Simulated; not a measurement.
# O8Ta2In2, a composed functional: a self-consistent calculation at fixed positions

Program: an electronic-structure code (development build), plane waves with its own PAW datasets. The cell is a slab in vacuum. It was generated, and needn't be a real material.

## Input

Lengths are in Å, energies in eV and positions fractional. Keys for the starting density, mixing and convergence are left out.

```yaml
crystal:
  lattice:
    - [7.490357, 0.0, 0.0]
    - [-0.076906, 4.686321, 0.0]
    - [0.0, 0.0, 14.946546]
  atoms:
    - { symbol: O, position: [0.102841, 0.232022, 0.122852] }
    - { symbol: O, position: [0.232344, 0.744544, 0.201733] }
    - { symbol: O, position: [0.141501, 0.764553, 0.013635] }
    - { symbol: O, position: [0.452823, 0.225044, 0.190605] }
    - { symbol: O, position: [0.710183, 0.278132, 0.060658] }
    - { symbol: O, position: [0.877301, 0.693486, 0.151951] }
    - { symbol: O, position: [0.540272, 0.699348, 0.082077] }
    - { symbol: O, position: [0.811052, 0.264943, 0.241838] }
    - { symbol: Ta, position: [0.634701, 0.484431, 0.175374] }
    - { symbol: Ta, position: [0.059255, 0.4752, 0.21365] }
    - { symbol: In, position: [0.90974, 0.99894, 0.052706] }
    - { symbol: In, position: [0.334282, 0.9966, 0.085824] }
kpoints:
  mp_grid: { grid: [3, 4, 1], shift: [0.5, 0.5, 0.0] }
magnetization:
  spin_polarized: false
scf:
  occupations: { method: gaussian, width: 0.2809 }
  lower_state_search: "off"
hamiltonian:
  pseudopotentials: { kind: paw }
  xc: { exchange: { rpbe: 0.54, pbe: 0.46 }, correlation: pbesol }
basis:
  ecutwfc: 420
```

## Result

- Free energy: -35687.3577 eV per cell, -2973.9465 eV per atom (its zero depends on the PAW datasets)
- Energy extrapolated to zero smearing: -35687.3577 eV per cell
- Valence electrons: 100
- k-points at the start of the run: 6
- Spin: not polarised

Electrons near each atom are the smooth valence density's integral over a sphere (radii in Å: O 0.95, Ta 1.40, In 1.40). The spheres may overlap, only waves up to 11 Å⁻¹ are summed, and the values aren't ionic charges.

| Atom | Electrons |
|---|---|
| O 1 | 5.85 |
| O 2 | 5.76 |
| O 3 | 5.53 |
| O 4 | 5.78 |
| O 5 | 5.64 |
| O 6 | 5.81 |
| O 7 | 5.74 |
| O 8 | 5.70 |
| Ta 9 | 12.04 |
| Ta 10 | 12.06 |
| In 11 | 11.68 |
| In 12 | 11.61 |

Long-wave Fourier components of the smooth valence density, as its integral over the cell times exp(-iG·r), in electrons:

| h k l | d, Å | Re | Im |
|---|---|---|---|
| 0 0 1 | 14.947 | 60.0 | -65.7 |
| 1 0 0 | 7.489 | 9.43 | 1.63 |
| 0 0 2 | 7.473 | -5.71 | -60.4 |
| 1 0 1 | 6.696 | 6.66 | -4.89 |
| 1 0 -1 | 6.696 | 2.48 | 4.53 |
| 1 0 2 | 5.290 | 0.57 | -1.23 |
| 1 0 -2 | 5.290 | -0.76 | -1.66 |
| 0 0 3 | 4.982 | -22.0 | -16.0 |
| 0 1 0 | 4.686 | -1.74 | -2.45 |
| 0 1 1 | 4.472 | 2.98 | 13.4 |
| 0 1 -1 | 4.472 | 14.8 | -7.37 |
| 1 0 3 | 4.148 | 5.12 | 5.30 |
| 1 0 -3 | 4.148 | 4.47 | -4.39 |
| 1 -1 0 | 4.002 | -9.18 | -12.1 |

This state isn't known to be the ground state.
